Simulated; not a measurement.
# YH2, PBE: a self-consistent calculation at fixed positions

Program: an electronic-structure code (development build), plane waves with its own PAW datasets. The cell is a known structure type with other elements put in, at an estimated volume. It was generated, and needn't be a real material.

## Input

Lengths are in Å, energies in eV and positions fractional. Keys for the starting density, mixing and convergence are left out.

```yaml
crystal:
  lattice:
    - [0.0, 2.710801, 2.710801]
    - [2.710801, 0.0, 2.710801]
    - [2.710801, 2.710801, 0.0]
  atoms:
    - { symbol: "Y", position: [0.0, 0.0, 0.0] }
    - { symbol: H, position: [0.25, 0.25, 0.25] }
    - { symbol: H, position: [0.75, 0.75, 0.75] }
kpoints:
  mp_grid: { grid: [6, 6, 6], shift: [0.0, 0.0, 0.0] }
magnetization:
  spin_polarized: false
scf:
  occupations: { method: fermi_dirac }
  lower_state_search: "off"
hamiltonian:
  pseudopotentials: { kind: paw }
  xc: pbe
basis:
  ecutwfc: 420
```

## Result

- Free energy: -3882.4385 eV per cell, -1294.1462 eV per atom (its zero depends on the PAW datasets)
- Energy extrapolated to zero smearing: -3882.4271 eV per cell
- Valence electrons: 13
- k-points at the start of the run: 16
- Spin: not polarised

Electrons near each atom are the smooth valence density's integral over a sphere (radii in Å: Y 1.40, H 0.66). The spheres may overlap, only waves up to 11 Å⁻¹ are summed, and the values aren't ionic charges.

| Atom | Electrons |
|---|---|
| Y 1 | 8.78 |
| H 2 | 0.66 |
| H 3 | 0.66 |

Long-wave Fourier components of the smooth valence density, as its integral over the cell times exp(-iG·r), in electrons:

| h k l | d, Å | Re | Im |
|---|---|---|---|
| 0 0 1 | 3.130 | 5.42 | 0.00 |
| 0 1 0 | 3.130 | 5.42 | 0.00 |
| 1 0 0 | 3.130 | 5.42 | 0.00 |
| 1 1 1 | 3.130 | 5.42 | 0.00 |
| 0 1 1 | 2.711 | 3.28 | 0.00 |
| 1 0 1 | 2.711 | 3.28 | 0.00 |
| 1 1 0 | 2.711 | 3.28 | 0.00 |
| 0 1 -1 | 1.917 | 3.51 | 0.00 |
| 1 0 -1 | 1.917 | 3.51 | 0.00 |
| 1 1 2 | 1.917 | 3.51 | 0.00 |
| 1 2 1 | 1.917 | 3.51 | 0.00 |
| 1 -1 0 | 1.917 | 3.51 | 0.00 |
| 2 1 1 | 1.917 | 3.51 | 0.00 |
| 0 1 2 | 1.635 | 1.71 | 0.00 |

This state isn't known to be the ground state.
